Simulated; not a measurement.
# KNi2In9, PBE: a self-consistent calculation at fixed positions

Program: an electronic-structure code (development build), plane waves with its own PAW datasets. The cell is a slab in vacuum. It was generated, and needn't be a real material.

## Input

Lengths are in Å, energies in eV and positions fractional. Keys for the starting density, mixing and convergence are left out.

```yaml
crystal:
  lattice:
    - [4.254145, 0.0, 0.0]
    - [0.035671, 8.657738, 0.0]
    - [0.0, 0.0, 22.86671358]
  atoms:
    - { symbol: K, position: [0.023826, 0.45261, 0.62828065] }
    - { symbol: Ni, position: [0.998867, 0.443802, 0.4128177] }
    - { symbol: Ni, position: [0.996713, 0.949783, 0.52034133] }
    - { symbol: In, position: [0.500715, 0.261106, 0.37241613] }
    - { symbol: In, position: [0.497712, 0.946379, 0.437024] }
    - { symbol: In, position: [0.489509, 0.631135, 0.37171935] }
    - { symbol: In, position: [0.506432, 0.128196, 0.55794839] }
    - { symbol: In, position: [0.48372, 0.441429, 0.49200572] }
    - { symbol: In, position: [0.51849, 0.754738, 0.56036069] }
    - { symbol: In, position: [0.008326, 0.196352, 0.4652042] }
    - { symbol: In, position: [0.003269, 0.690111, 0.46601995] }
    - { symbol: In, position: [0.018095, 0.940068, 0.62514629] }
kpoints:
  mp_grid: { grid: [4, 2, 1], shift: [0.5, 0.0, 0.0] }
magnetization:
  spin_polarized: false
scf:
  occupations: { method: fermi_dirac }
  lower_state_search: "off"
hamiltonian:
  pseudopotentials: { kind: paw }
  xc: pbe
efield:
  axis: 3
  dipole_correction: true
basis:
  ecutwfc: 420
```

## Result

- Free energy: -63596.4957 eV per cell, -5299.7080 eV per atom (its zero depends on the PAW datasets)
- Energy extrapolated to zero smearing: -63596.4027 eV per cell
- Valence electrons: 162
- k-points at the start of the run: 4
- Spin: not polarised

Electrons near each atom are the smooth valence density's integral over a sphere (radii in Å: K 1.40, Ni 1.38, In 1.40). The spheres may overlap, only waves up to 11 Å⁻¹ are summed, and the values aren't ionic charges.

| Atom | Electrons |
|---|---|
| K 1 | 7.81 |
| Ni 2 | 17.69 |
| Ni 3 | 17.84 |
| In 4 | 11.41 |
| In 5 | 11.44 |
| In 6 | 11.40 |
| In 7 | 11.50 |
| In 8 | 11.51 |
| In 9 | 11.48 |
| In 10 | 11.67 |
| In 11 | 11.63 |
| In 12 | 11.49 |

Long-wave Fourier components of the smooth valence density, as its integral over the cell times exp(-iG·r), in electrons:

| h k l | d, Å | Re | Im |
|---|---|---|---|
| 0 0 1 | 22.867 | -140 | -11.9 |
| 0 0 2 | 11.433 | 85.8 | 18.8 |
| 0 1 0 | 8.658 | 3.15 | 1.14 |
| 0 1 1 | 8.097 | -13.3 | 17.1 |
| 0 1 -1 | 8.097 | 1.95 | -20.5 |
| 0 0 3 | 7.622 | -28.0 | -18.5 |
| 0 1 2 | 6.902 | 23.4 | -26.2 |
| 0 1 -2 | 6.902 | -0.33 | 32.4 |
| 0 1 3 | 5.721 | -28.2 | 24.1 |
| 0 1 -3 | 5.721 | -5.39 | -32.7 |
| 0 0 4 | 5.717 | -8.64 | 12.2 |
| 0 1 4 | 4.771 | 25.2 | -14.6 |
| 0 1 -4 | 4.771 | 10.3 | 23.9 |
| 0 0 5 | 4.573 | 16.5 | -3.69 |

This state isn't known to be the ground state.
